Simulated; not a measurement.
# Hf5As3, PBE: a self-consistent calculation at fixed positions

Program: an electronic-structure code (development build), plane waves with its own PAW datasets. The cell is a crystal's, with a point defect. It was generated, and needn't be a real material.

## Input

Lengths are in Å, energies in eV and positions fractional. Keys for the starting density, mixing and convergence are left out.

```yaml
crystal:
  lattice:
    - [0.0092, 0.027117, 3.465151]
    - [4.983229, -4.914389, 1.706983]
    - [4.959162, 4.899521, -1.680702]
  atoms:
    - { symbol: Hf, position: [0.96693, 0.018788, 0.007524] }
    - { symbol: As, position: [0.042129, 0.669051, 0.760829] }
    - { symbol: As, position: [0.719704, 0.242368, 0.686417] }
    - { symbol: As, position: [0.911007, 0.334309, 0.225386] }
    - { symbol: Hf, position: [0.37049, 0.939486, 0.656623] }
    - { symbol: Hf, position: [0.274144, 0.323822, 0.933067] }
    - { symbol: Hf, position: [0.642835, 0.071706, 0.345901] }
    - { symbol: Hf, position: [0.696976, 0.672275, 0.043361] }
kpoints:
  mp_grid: { grid: [6, 3, 3], shift: [0.0, 0.0, 0.5] }
magnetization:
  spin_polarized: false
scf:
  occupations: { method: fermi_dirac }
  lower_state_search: "off"
hamiltonian:
  pseudopotentials: { kind: paw }
  xc: pbe
basis:
  ecutwfc: 420
```

## Result

- Free energy: -93176.7539 eV per cell, -11647.0942 eV per atom (its zero depends on the PAW datasets)
- Energy extrapolated to zero smearing: -93176.6452 eV per cell
- Valence electrons: 175
- k-points at the start of the run: 28
- Spin: not polarised

Electrons near each atom are the smooth valence density's integral over a sphere (radii in Å: Hf 1.40, As 1.40). The spheres may overlap, only waves up to 11 Å⁻¹ are summed, and the values aren't ionic charges.

| Atom | Electrons |
|---|---|
| Hf 1 | 24.38 |
| As 2 | 14.43 |
| As 3 | 14.55 |
| As 4 | 14.49 |
| Hf 5 | 24.20 |
| Hf 6 | 24.49 |
| Hf 7 | 24.18 |
| Hf 8 | 24.11 |

Long-wave Fourier components of the smooth valence density, as its integral over the cell times exp(-iG·r), in electrons:

| h k l | d, Å | Re | Im |
|---|---|---|---|
| 0 1 0 | 7.005 | 32.4 | -18.3 |
| 0 0 1 | 6.983 | 39.5 | 15.3 |
| 0 1 1 | 4.971 | -33.0 | 2.19 |
| 0 1 -1 | 4.920 | -9.32 | 3.91 |
| 0 2 0 | 3.502 | -0.03 | -7.60 |
| 0 0 2 | 3.492 | 4.79 | -6.89 |
| 1 0 0 | 3.284 | 2.46 | 17.2 |
| 1 1 0 | 3.277 | -11.9 | 1.84 |
| 1 0 -1 | 3.266 | -7.90 | 1.75 |
| 1 1 -1 | 3.252 | -3.57 | -4.81 |
| 0 2 1 | 3.144 | -25.9 | -13.9 |
| 0 1 2 | 3.138 | 24.4 | 4.61 |
| 0 2 -1 | 3.118 | 0.38 | 7.82 |
| 0 1 -2 | 3.112 | -19.2 | 10.8 |

This state isn't known to be the ground state.
